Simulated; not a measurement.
# SbSe4Na3, PBE: a self-consistent calculation at fixed positions

Program: an electronic-structure code (development build), plane waves with its own PAW datasets. The cell matches entry 7222865 of the Crystallography Open Database, at 1.034 times its volume per atom.

## Input

Lengths are in Å, energies in eV and positions fractional. Keys for the starting density, mixing and convergence are left out.

```yaml
crystal:
  lattice:
    - [-3.792628, 3.792628, 3.792628]
    - [3.792628, -3.792628, 3.792628]
    - [3.792628, 3.792628, -3.792628]
  atoms:
    - { symbol: Sb, position: [0.0, 0.0, 0.0] }
    - { symbol: Se, position: [0.3804, 0.3804, 0.3804] }
    - { symbol: Se, position: [0.6196, 0.0, 0.0] }
    - { symbol: Se, position: [0.0, 0.0, 0.6196] }
    - { symbol: Se, position: [0.0, 0.6196, 0.0] }
    - { symbol: Na, position: [0.0, 0.5, 0.5] }
    - { symbol: Na, position: [0.5, 0.0, 0.5] }
    - { symbol: Na, position: [0.5, 0.5, 0.0] }
kpoints:
  mp_grid: { grid: [4, 4, 4], shift: [0.0, 0.0, 0.0] }
magnetization:
  spin_polarized: false
scf:
  occupations: { method: fermi_dirac }
  lower_state_search: "off"
hamiltonian:
  pseudopotentials: { kind: paw }
  xc: pbe
basis:
  ecutwfc: 420
```

## Result

- Free energy: -32825.8669 eV per cell, -4103.2334 eV per atom (its zero depends on the PAW datasets)
- Energy extrapolated to zero smearing: -32825.8666 eV per cell
- Valence electrons: 106
- k-points at the start of the run: 8
- Spin: not polarised

Electrons near each atom are the smooth valence density's integral over a sphere (radii in Å: Sb 1.40, Se 1.40, Na 1.40). The spheres may overlap, only waves up to 11 Å⁻¹ are summed, and the values aren't ionic charges.

| Atom | Electrons |
|---|---|
| Sb 1 | 13.20 |
| Se 2 | 14.99 |
| Se 3 | 14.99 |
| Se 4 | 14.99 |
| Se 5 | 14.99 |
| Na 6 | 8.20 |
| Na 7 | 8.20 |
| Na 8 | 8.20 |

Long-wave Fourier components of the smooth valence density, as its integral over the cell times exp(-iG·r), in electrons:

| h k l | d, Å | Re | Im |
|---|---|---|---|
| 1 0 0 | 5.364 | 11.9 | 0.00 |
| 0 0 1 | 5.364 | 11.9 | 0.00 |
| 0 1 0 | 5.364 | 11.9 | 0.00 |
| 0 1 -1 | 5.364 | 11.9 | 0.00 |
| 1 0 -1 | 5.364 | 11.9 | 0.00 |
| 1 -1 0 | 5.364 | 11.9 | 0.00 |
| 1 1 -1 | 3.793 | -4.37 | 0.00 |
| 1 -1 1 | 3.793 | -4.37 | 0.00 |
| 1 -1 -1 | 3.793 | -4.37 | 0.00 |
| 1 1 0 | 3.097 | -2.13 | 26.5 |
| 0 1 1 | 3.097 | -2.13 | 26.5 |
| 0 1 -2 | 3.097 | -2.13 | 26.5 |
| 0 2 -1 | 3.097 | -2.13 | -26.5 |
| 1 0 1 | 3.097 | -2.13 | 26.5 |

This state isn't known to be the ground state.
